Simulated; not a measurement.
# Hg3Sr3O6, r2SCAN: a self-consistent calculation at fixed positions

Program: an electronic-structure code (development build), plane waves with its own PAW datasets. The cell is disordered. It was generated, and needn't be a real material.

## Input

Lengths are in Å, energies in eV and positions fractional. Keys for the starting density, mixing and convergence are left out.

```yaml
crystal:
  lattice:
    - [6.665387, 0.764944, -0.669497]
    - [0.324932, 6.167585, 0.441339]
    - [-0.780114, -0.573407, 6.668911]
  atoms:
    - { symbol: Hg, position: [0.252028, 0.073702, 0.951591] }
    - { symbol: Hg, position: [0.310465, 0.550446, 0.829102] }
    - { symbol: Hg, position: [0.560512, 0.276189, 0.592685] }
    - { symbol: Sr, position: [0.725367, 0.791042, 0.855153] }
    - { symbol: Sr, position: [0.251709, 0.91132, 0.422418] }
    - { symbol: Sr, position: [0.933714, 0.467294, 0.433412] }
    - { symbol: O, position: [0.563885, 0.38568, 0.149686] }
    - { symbol: O, position: [0.568732, 0.069575, 0.218222] }
    - { symbol: O, position: [0.12253, 0.610756, 0.10391] }
    - { symbol: O, position: [0.924732, 0.106989, 0.695643] }
    - { symbol: O, position: [0.558967, 0.721598, 0.204544] }
    - { symbol: O, position: [0.97546, 0.35275, 0.025057] }
kpoints:
  mp_grid: { grid: [3, 3, 3], shift: [0.5, 0.5, 0.0] }
magnetization:
  spin_polarized: false
scf:
  occupations: { method: fermi_dirac }
  lower_state_search: "off"
hamiltonian:
  pseudopotentials: { kind: paw }
  xc: r2scan
basis:
  ecutwfc: 500
```

## Result

- Free energy: -55549.6357 eV per cell, -4629.1363 eV per atom (its zero depends on the PAW datasets)
- Energy extrapolated to zero smearing: -55549.5689 eV per cell
- Valence electrons: 126
- k-points at the start of the run: 14
- Spin: not polarised

Electrons near each atom are the smooth valence density's integral over a sphere (radii in Å: Hg 1.40, Sr 1.40, O 0.95). The spheres may overlap, only waves up to 11 Å⁻¹ are summed, and the values aren't ionic charges.

| Atom | Electrons |
|---|---|
| Hg 1 | 18.42 |
| Hg 2 | 18.52 |
| Hg 3 | 18.53 |
| Sr 4 | 7.90 |
| Sr 5 | 7.91 |
| Sr 6 | 7.92 |
| O 7 | 5.30 |
| O 8 | 5.30 |
| O 9 | 5.37 |
| O 10 | 5.43 |
| O 11 | 5.35 |
| O 12 | 5.31 |

Long-wave Fourier components of the smooth valence density, as the integral over the cell of the density times exp(-iG·r), in electrons:

| h k l | d, Å | Re | Im |
|---|---|---|---|
| 0 0 1 | 6.569 | 15.7 | 15.6 |
| 1 0 0 | 6.492 | -18.5 | -18.4 |
| 0 1 0 | 6.114 | -6.42 | -14.8 |
| 1 0 -1 | 5.235 | -4.33 | -19.2 |
| 1 1 0 | 4.847 | 5.76 | 3.03 |
| 0 1 1 | 4.510 | 8.19 | 6.90 |
| 0 1 -1 | 4.441 | -6.19 | 12.0 |
| 1 1 -1 | 4.223 | 0.99 | -22.8 |
| 1 0 1 | 4.177 | 13.6 | -21.3 |
| 1 -1 0 | 4.138 | -6.53 | -8.88 |
| 1 -1 -1 | 3.769 | 21.6 | -1.39 |
| 1 1 1 | 3.642 | -25.7 | 2.46 |
| 0 0 2 | 3.285 | 5.90 | 1.51 |
| 1 -1 1 | 3.284 | 3.44 | 25.9 |

This state isn't known to be the ground state.
